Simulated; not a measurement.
# LuGe3, r2SCAN: a self-consistent calculation at fixed positions

Program: an electronic-structure code (development build), plane waves with its own PAW datasets. The cell is a known structure type with other elements put in, at an estimated volume. It was generated, and needn't be a real material.

## Input

Lengths are in Å, energies in eV and positions fractional. Keys for the starting density, mixing and convergence are left out.

```yaml
crystal:
  lattice:
    - [4.249074, 0.0, 0.0]
    - [0.0, 4.249074, 0.0]
    - [0.0, 0.0, 4.249074]
  atoms:
    - { symbol: Lu, position: [0.0, 0.0, 0.0] }
    - { symbol: Ge, position: [0.0, 0.5, 0.5] }
    - { symbol: Ge, position: [0.5, 0.0, 0.5] }
    - { symbol: Ge, position: [0.5, 0.5, 0.0] }
kpoints:
  mp_grid: { grid: [4, 4, 4], shift: [0.0, 0.0, 0.0] }
magnetization:
  spin_polarized: false
scf:
  occupations: { method: fermi_dirac }
  lower_state_search: "off"
hamiltonian:
  pseudopotentials: { kind: paw }
  xc: r2scan
basis:
  ecutwfc: 500
```

## Result

- Free energy: -27653.4376 eV per cell, -6913.3594 eV per atom (its zero depends on the PAW datasets)
- Energy extrapolated to zero smearing: -27653.4049 eV per cell
- Valence electrons: 67
- k-points at the start of the run: 10
- Spin: not polarised

Electrons near each atom are the smooth valence density's integral over a sphere (radii in Å: Lu 1.40, Ge 1.40). The spheres may overlap, only waves up to 11 Å⁻¹ are summed, and the values aren't ionic charges.

| Atom | Electrons |
|---|---|
| Lu 1 | 22.81 |
| Ge 2 | 12.81 |
| Ge 3 | 12.81 |
| Ge 4 | 12.81 |

Long-wave Fourier components of the smooth valence density, as the integral over the cell of the density times exp(-iG·r), in electrons:

| h k l | d, Å | Re | Im |
|---|---|---|---|
| 0 0 1 | 4.249 | 8.85 | 0.00 |
| 0 1 0 | 4.249 | 8.85 | 0.00 |
| 1 0 0 | 4.249 | 8.85 | 0.00 |
| 0 1 1 | 3.005 | 7.44 | 0.00 |
| 0 1 -1 | 3.005 | 7.44 | 0.00 |
| 1 0 1 | 3.005 | 7.44 | 0.00 |
| 1 0 -1 | 3.005 | 7.44 | 0.00 |
| 1 1 0 | 3.005 | 7.44 | 0.00 |
| 1 -1 0 | 3.005 | 7.44 | 0.00 |
| 1 1 1 | 2.453 | 40.5 | 0.00 |
| 1 1 -1 | 2.453 | 40.5 | 0.00 |
| 1 -1 1 | 2.453 | 40.5 | 0.00 |
| 1 -1 -1 | 2.453 | 40.5 | 0.00 |
| 0 0 2 | 2.124 | 36.1 | 0.00 |

This state isn't known to be the ground state.
